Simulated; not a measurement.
# Te4B4Si3, r2SCAN: a self-consistent calculation at fixed positions

Program: an electronic-structure code (development build), plane waves with its own PAW datasets. The cell is a crystal's, with a point defect. It was generated, and needn't be a real material.

## Input

Lengths are in Å, energies in eV and positions fractional. Keys for the starting density, mixing and convergence are left out.

```yaml
crystal:
  lattice:
    - [6.384454, -0.055857, -0.020256]
    - [-0.057582, 6.408014, 0.109661]
    - [3.005448, 0.080524, 6.408368]
  atoms:
    - { symbol: Te, position: [0.786087, 0.131978, 0.455121] }
    - { symbol: Te, position: [0.695264, 0.635141, 0.034535] }
    - { symbol: Te, position: [0.271943, 0.863041, 0.544393] }
    - { symbol: Te, position: [0.262245, 0.36878, 0.961873] }
    - { symbol: B, position: [0.844156, 0.307051, 0.134104] }
    - { symbol: B, position: [0.631314, 0.815122, 0.381298] }
    - { symbol: B, position: [0.139019, 0.712744, 0.91544] }
    - { symbol: B, position: [0.332407, 0.188993, 0.631104] }
    - { symbol: Si, position: [0.801837, 0.117921, 0.903839] }
    - { symbol: Si, position: [0.718028, 0.586058, 0.595642] }
    - { symbol: Si, position: [0.273887, 0.386776, 0.427923] }
kpoints:
  mp_grid: { grid: [3, 3, 3], shift: [0.0, 0.0, 0.5] }
magnetization:
  spin_polarized: false
scf:
  occupations: { method: fermi_dirac }
  lower_state_search: "off"
hamiltonian:
  pseudopotentials: { kind: paw }
  xc: r2scan
basis:
  ecutwfc: 500
```

## Result

- Free energy: -30508.9517 eV per cell, -2773.5411 eV per atom (its zero depends on the PAW datasets)
- Energy extrapolated to zero smearing: -30508.8569 eV per cell
- Valence electrons: 88
- k-points at the start of the run: 14
- Spin: not polarised

Electrons near each atom are the smooth valence density's integral over a sphere (radii in Å: Te 1.40, B 1.15, Si 1.40). The spheres may overlap, only waves up to 11 Å⁻¹ are summed, and the values aren't ionic charges.

| Atom | Electrons |
|---|---|
| Te 1 | 14.03 |
| Te 2 | 13.96 |
| Te 3 | 14.23 |
| Te 4 | 14.03 |
| B 5 | 2.51 |
| B 6 | 2.61 |
| B 7 | 2.22 |
| B 8 | 2.60 |
| Si 9 | 2.83 |
| Si 10 | 2.78 |
| Si 11 | 2.94 |

Long-wave Fourier components of the smooth valence density, as its integral over the cell times exp(-iG·r), in electrons:

| h k l | d, Å | Re | Im |
|---|---|---|---|
| 0 0 1 | 6.415 | -2.06 | 1.82 |
| 0 1 0 | 6.405 | -2.26 | -1.83 |
| 1 0 0 | 5.787 | -4.40 | 1.42 |
| 1 0 1 | 5.642 | 13.2 | 1.52 |
| 0 1 1 | 4.611 | -30.5 | 0.10 |
| 0 1 -1 | 4.458 | -28.0 | -1.06 |
| 1 -1 0 | 4.360 | 4.16 | 7.95 |
| 1 1 1 | 4.234 | -24.9 | 1.84 |
| 1 -1 1 | 4.233 | 33.7 | -0.01 |
| 1 1 0 | 4.230 | 2.87 | -4.38 |
| 1 0 -1 | 3.606 | -13.3 | 1.23 |
| 1 0 2 | 3.501 | -3.96 | 2.33 |
| 0 0 2 | 3.208 | 36.6 | 1.09 |
| 0 2 0 | 3.202 | -8.05 | -0.60 |

This state isn't known to be the ground state.
